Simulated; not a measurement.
# O, r2SCAN: a self-consistent calculation at fixed positions

Program: an electronic-structure code (development build), plane waves with its own PAW datasets. The system is an isolated atom, molecule or cluster in a periodic box.

## Input

Lengths are in Å, energies in eV and positions fractional. Keys for the starting density, mixing and convergence are left out.

```yaml
crystal:
  lattice:
    - [10.868044, 0.0, 0.0]
    - [0.0, 9.403305, 0.0]
    - [0.0, 0.0, 10.202588]
  atoms:
    - { symbol: O, position: [0.601162, 0.847595, 0.799182] }
kpoints:
  mp_grid: { grid: [1, 1, 1], shift: [0.0, 0.0, 0.0] }
magnetization:
  spin_polarized: false
scf:
  occupations: { method: fermi_dirac }
  lower_state_search: "off"
hamiltonian:
  pseudopotentials: { kind: paw }
  xc: r2scan
basis:
  ecutwfc: 500
```

## Result

- Free energy: -560.6442 eV per cell, -560.6442 eV per atom (its zero depends on the PAW datasets)
- Energy extrapolated to zero smearing: -560.4533 eV per cell
- Valence electrons: 6
- k-points at the start of the run: 1
- Spin: not polarised

Electrons near each atom are the smooth valence density's integral over a sphere (radii in Å: O 0.95). The spheres may overlap, only waves up to 11 Å⁻¹ are summed, and the values aren't ionic charges.

| Atom | Electrons |
|---|---|
| O 1 | 5.02 |

Long-wave Fourier components of the smooth valence density, as its integral over the cell times exp(-iG·r), in electrons:

| h k l | d, Å | Re | Im |
|---|---|---|---|
| 1 0 0 | 10.868 | -4.69 | 3.46 |
| 0 0 1 | 10.203 | 1.76 | 5.52 |
| 0 1 0 | 9.403 | 3.32 | 4.72 |
| 1 0 1 | 7.439 | -4.56 | -3.30 |
| 1 0 -1 | 7.439 | 1.81 | 5.34 |
| 1 1 0 | 7.111 | -5.32 | -1.77 |
| 1 -1 0 | 7.111 | 0.13 | 5.60 |
| 0 1 1 | 6.915 | -3.37 | 4.45 |
| 0 1 -1 | 6.915 | 5.32 | -1.67 |
| 1 1 1 | 5.834 | 0.07 | -5.42 |
| 1 1 -1 | 5.834 | -3.20 | 4.38 |
| 1 -1 1 | 5.834 | -5.13 | 1.76 |
| 1 -1 -1 | 5.834 | 5.20 | 1.53 |
| 2 0 0 | 5.434 | 1.58 | -5.10 |

This state isn't known to be the ground state.
